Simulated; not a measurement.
# NaMo, BLYP: a self-consistent calculation at fixed positions

Program: an electronic-structure code (development build), plane waves with its own PAW datasets. The cell is a known structure type with other elements put in, at an estimated volume. It was generated, and needn't be a real material.

## Input

Lengths are in Å, energies in eV and positions fractional. Keys for the starting density, mixing and convergence are left out.

```yaml
crystal:
  lattice:
    - [0.0, 2.77421002, 2.77421002]
    - [2.77421002, 0.0, 2.77421002]
    - [2.77421002, 2.77421002, 0.0]
  atoms:
    - { symbol: Na, position: [0.0, 0.0, 0.0] }
    - { symbol: Mo, position: [0.25, 0.25, 0.25] }
kpoints:
  mp_grid: { grid: [6, 6, 6], shift: [0.0, 0.0, 0.0] }
magnetization:
  spin_polarized: false
scf:
  occupations: { method: tetrahedron }
  lower_state_search: "off"
hamiltonian:
  pseudopotentials: { kind: paw }
  xc: blyp
basis:
  ecutwfc: 420
```

## Result

- Free energy: -6451.2644 eV per cell, -3225.6322 eV per atom (its zero depends on the PAW datasets)
- Valence electrons: 23
- k-points at the start of the run: 16
- Spin: not polarised

Electrons near each atom are the smooth valence density's integral over a sphere (radii in Å: Na 1.40, Mo 1.40). The spheres may overlap, only waves up to 11 Å⁻¹ are summed, and the values aren't ionic charges.

| Atom | Electrons |
|---|---|
| Na 1 | 9.09 |
| Mo 2 | 12.42 |

Long-wave Fourier components of the smooth valence density, as its integral over the cell times exp(-iG·r), in electrons:

| h k l | d, Å | Re | Im |
|---|---|---|---|
| 0 0 1 | 3.203 | 6.74 | -8.20 |
| 0 1 0 | 3.203 | 6.74 | -8.20 |
| 1 0 0 | 3.203 | 6.74 | -8.20 |
| 1 1 1 | 3.203 | 6.74 | 8.20 |
| 0 1 1 | 2.774 | -0.69 | 0.00 |
| 1 0 1 | 2.774 | -0.69 | 0.00 |
| 1 1 0 | 2.774 | -0.69 | 0.00 |
| 0 1 -1 | 1.962 | 9.53 | 0.00 |
| 1 0 -1 | 1.962 | 9.53 | 0.00 |
| 1 1 2 | 1.962 | 9.53 | 0.00 |
| 1 2 1 | 1.962 | 9.53 | 0.00 |
| 1 -1 0 | 1.962 | 9.53 | 0.00 |
| 2 1 1 | 1.962 | 9.53 | 0.00 |
| 0 1 2 | 1.673 | 4.51 | 3.04 |

This state isn't known to be the ground state.
